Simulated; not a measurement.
# FeSc3C4, PBE: a self-consistent calculation at fixed positions

Program: an electronic-structure code (development build), plane waves with its own PAW datasets. The cell is strained, with displaced atoms. It was generated, and needn't be a real material.

## Input

Lengths are in Å, energies in eV and positions fractional. Keys for the starting density, mixing and convergence are left out.

```yaml
crystal:
  lattice:
    - [-0.05955, 4.402415, -0.001068]
    - [3.362125, -0.045784, -0.0264]
    - [1.698682, 2.17979, -6.026121]
  atoms:
    - { symbol: Fe, position: [0.011439, 0.500147, 0.998545] }
    - { symbol: Sc, position: [0.493474, 0.983803, 0.005817] }
    - { symbol: Sc, position: [0.827404, 0.810757, 0.367345] }
    - { symbol: Sc, position: [0.193384, 0.18669, 0.61456] }
    - { symbol: C, position: [0.459111, 0.614332, 0.753692] }
    - { symbol: C, position: [0.787701, 0.622636, 0.76222] }
    - { symbol: C, position: [0.536324, 0.387011, 0.246481] }
    - { symbol: C, position: [0.211187, 0.373002, 0.251846] }
kpoints:
  mp_grid: { grid: [4, 6, 3], shift: [0.0, 0.0, 0.0] }
magnetization:
  spin_polarized: false
scf:
  occupations: { method: fermi_dirac }
  lower_state_search: "off"
hamiltonian:
  pseudopotentials: { kind: paw }
  xc: pbe
basis:
  ecutwfc: 420
```

## Result

- Free energy: -11895.0615 eV per cell, -1486.8827 eV per atom (its zero depends on the PAW datasets)
- Energy extrapolated to zero smearing: -11895.0007 eV per cell
- Valence electrons: 65
- k-points at the start of the run: 38
- Spin: not polarised

Electrons near each atom are the smooth valence density's integral over a sphere (radii in Å: Fe 1.40, Sc 1.40, C 1.06). The spheres may overlap, only waves up to 11 Å⁻¹ are summed, and the values aren't ionic charges.

| Atom | Electrons |
|---|---|
| Fe 1 | 16.28 |
| Sc 2 | 10.09 |
| Sc 3 | 9.88 |
| Sc 4 | 9.88 |
| C 5 | 4.09 |
| C 6 | 4.08 |
| C 7 | 4.18 |
| C 8 | 4.23 |

Long-wave Fourier components of the smooth valence density, as its integral over the cell times exp(-iG·r), in electrons:

| h k l | d, Å | Re | Im |
|---|---|---|---|
| 0 0 1 | 6.012 | 11.1 | -0.98 |
| 1 0 1 | 4.134 | 6.40 | -0.66 |
| 1 0 0 | 4.132 | 7.42 | -1.79 |
| 0 1 1 | 3.250 | -7.24 | 0.85 |
| 0 1 0 | 3.224 | -7.51 | 0.70 |
| 0 0 2 | 3.006 | 8.67 | 0.19 |
| 1 0 2 | 2.965 | -3.23 | -0.78 |
| 1 0 -1 | 2.962 | -3.30 | 0.21 |
| 1 -1 0 | 2.707 | -0.27 | 0.30 |
| 1 1 1 | 2.637 | -0.92 | 0.03 |
| 0 1 2 | 2.595 | -9.29 | -1.46 |
| 0 1 -1 | 2.555 | -9.63 | 1.48 |
| 1 -1 -1 | 2.479 | -22.7 | 1.88 |
| 1 -1 1 | 2.457 | -22.7 | 1.01 |

This state isn't known to be the ground state.
